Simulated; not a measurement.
# Cr2O2Cl2, a composed functional: a self-consistent calculation at fixed positions

Program: an electronic-structure code (development build), plane waves with its own PAW datasets. The cell is a known structure type with other elements put in, then strained and with its atoms displaced. It was generated, and needn't be a real material.

## Input

Lengths are in Å, energies in eV and positions fractional. Keys for the starting density, mixing and convergence are left out.

```yaml
crystal:
  lattice:
    - [3.74621, -0.011573, 0.008578]
    - [-0.009682, 3.129177, 0.006272]
    - [0.018565, 0.016223, 8.108346]
  atoms:
    - { symbol: Cr, position: [0.302837, 0.159432, 0.0878], spin: 3.0 }
    - { symbol: Cr, position: [0.772388, 0.842741, 0.954682], spin: -3.0 }
    - { symbol: O, position: [0.226202, 0.733802, 0.95441] }
    - { symbol: O, position: [0.777264, 0.318609, 0.038887] }
    - { symbol: Cl, position: [0.247118, 0.734267, 0.318752] }
    - { symbol: Cl, position: [0.687397, 0.29353, 0.679784] }
kpoints:
  mp_grid: { grid: [5, 6, 3], shift: [0, 0, 0] }
magnetization:
  spin_polarized: true
scf:
  occupations: { method: fermi_dirac, width: 0.0104 }
hamiltonian:
  pseudopotentials: { kind: paw }
  xc: { exchange: pbe, correlation: pbe, exx: { coeff: 0.331 } }
basis:
  ecutwfc: 420
```

## Result

- Free energy: -10050.4713 eV per cell, -1675.0785 eV per atom (its zero depends on the PAW datasets)
- Energy extrapolated to zero smearing: -10050.4713 eV per cell
- Valence electrons: 54
- k-points at the start of the run: 46
- Spin: collinear
- Total spin moment of the cell: about 0.0 μB

Electrons near each atom are the smooth valence density's integral over a sphere (radii in Å: Cr 1.40, O 0.95, Cl 1.28). The spheres may overlap, only waves up to 11 Å⁻¹ are summed, and the values aren't ionic charges. The spin moments are the program's own, from other spheres that don't overlap.

| Atom | Electrons | Spin moment, μB |
|---|---|---|
| Cr 1 | 14.47 | 2.09 |
| Cr 2 | 15.55 | -1.95 |
| O 3 | 5.98 | 0.02 |
| O 4 | 6.12 | -0.06 |
| Cl 5 | 6.23 | -0.01 |
| Cl 6 | 6.16 | 0.04 |

Long-wave Fourier components of the smooth valence density, as its integral over the cell times exp(-iG·r), in electrons:

| h k l | d, Å | Re | Im |
|---|---|---|---|
| 0 0 1 | 8.108 | 29.1 | -2.81 |
| 0 0 2 | 4.054 | 16.5 | -3.65 |
| 1 0 0 | 3.746 | -2.01 | 0.12 |
| 1 0 1 | 3.407 | -11.7 | 2.13 |
| 1 0 -1 | 3.395 | 12.9 | 0.92 |
| 0 1 0 | 3.129 | 6.67 | 0.49 |
| 0 1 1 | 2.923 | 5.02 | -0.24 |
| 0 1 -1 | 2.915 | 9.63 | 2.50 |
| 1 0 2 | 2.758 | -1.79 | 8.11 |
| 1 0 -2 | 2.745 | 5.06 | -0.11 |
| 0 0 3 | 2.703 | 16.7 | -1.71 |
| 0 1 2 | 2.482 | -12.5 | 2.04 |
| 0 1 -2 | 2.472 | 21.7 | 3.25 |
| 1 -1 0 | 2.409 | 0.32 | -5.22 |

This state isn't known to be the ground state.
